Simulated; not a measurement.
# Al9Sr5, PBE: a self-consistent calculation at fixed positions

Program: an electronic-structure code (development build), plane waves with its own PAW datasets. The cell is strained, with displaced atoms. It was generated, and needn't be a real material.

## Input

Lengths are in Å, energies in eV and positions fractional. Keys for the starting density, mixing and convergence are left out.

```yaml
crystal:
  lattice:
    - [6.122035, 0.035264, 0.043337]
    - [-3.030478, 5.199187, 0.026236]
    - [-2.963122, 1.833267, 11.92814]
  atoms:
    - { symbol: Al, position: [0.112655, 0.856672, 0.403713] }
    - { symbol: Al, position: [0.805459, 0.147411, 0.600345] }
    - { symbol: Al, position: [0.981172, 0.942375, 0.998243] }
    - { symbol: Al, position: [0.224588, 0.757561, 0.21082] }
    - { symbol: Al, position: [0.207319, 0.330019, 0.199519] }
    - { symbol: Al, position: [0.71076, 0.703835, 0.220327] }
    - { symbol: Al, position: [0.813327, 0.240912, 0.813108] }
    - { symbol: Al, position: [0.30281, 0.242963, 0.807837] }
    - { symbol: Al, position: [0.801612, 0.7351, 0.794639] }
    - { symbol: Sr, position: [0.265196, 0.707135, 0.960315] }
    - { symbol: Sr, position: [0.71671, 0.270875, 0.07653] }
    - { symbol: Sr, position: [0.507576, 0.517232, 0.494235] }
    - { symbol: Sr, position: [0.18754, 0.737599, 0.670585] }
    - { symbol: Sr, position: [0.744632, 0.203668, 0.342802] }
kpoints:
  mp_grid: { grid: [4, 4, 2], shift: [0.0, 0.5, 0.0] }
magnetization:
  spin_polarized: false
scf:
  occupations: { method: fermi_dirac }
  lower_state_search: "off"
hamiltonian:
  pseudopotentials: { kind: paw }
  xc: pbe
basis:
  ecutwfc: 420
```

## Result

- Free energy: -22559.2428 eV per cell, -1611.3745 eV per atom (its zero depends on the PAW datasets)
- Energy extrapolated to zero smearing: -22559.1191 eV per cell
- Valence electrons: 77
- k-points at the start of the run: 16
- Spin: not polarised

Electrons near each atom are the smooth valence density's integral over a sphere (radii in Å: Al 1.40, Sr 1.40). The spheres may overlap, only waves up to 11 Å⁻¹ are summed, and the values aren't ionic charges.

| Atom | Electrons |
|---|---|
| Al 1 | 1.82 |
| Al 2 | 1.84 |
| Al 3 | 1.90 |
| Al 4 | 1.97 |
| Al 5 | 1.97 |
| Al 6 | 1.91 |
| Al 7 | 1.91 |
| Al 8 | 1.82 |
| Al 9 | 1.89 |
| Sr 10 | 8.15 |
| Sr 11 | 8.12 |
| Sr 12 | 7.98 |
| Sr 13 | 8.10 |
| Sr 14 | 8.12 |

Long-wave Fourier components of the smooth valence density, as its integral over the cell times exp(-iG·r), in electrons:

| h k l | d, Å | Re | Im |
|---|---|---|---|
| 0 0 1 | 11.931 | 1.49 | -2.11 |
| 0 0 2 | 5.966 | 5.19 | -0.52 |
| 1 0 0 | 5.265 | -2.08 | 1.39 |
| 1 -1 -1 | 5.196 | -10.7 | -0.90 |
| 0 1 0 | 5.148 | -6.03 | 1.61 |
| 1 0 -1 | 5.057 | -7.73 | -5.59 |
| 1 -1 0 | 5.045 | -16.7 | -0.31 |
| 0 1 1 | 5.032 | -8.97 | -0.68 |
| 1 0 1 | 4.608 | 16.0 | 1.13 |
| 1 -1 -2 | 4.524 | 5.48 | -1.93 |
| 0 1 -1 | 4.471 | 14.4 | 0.85 |
| 0 1 2 | 4.253 | -3.73 | 3.46 |
| 1 -1 1 | 4.241 | -7.51 | 0.73 |
| 1 0 -2 | 4.219 | -5.26 | 0.45 |

This state isn't known to be the ground state.
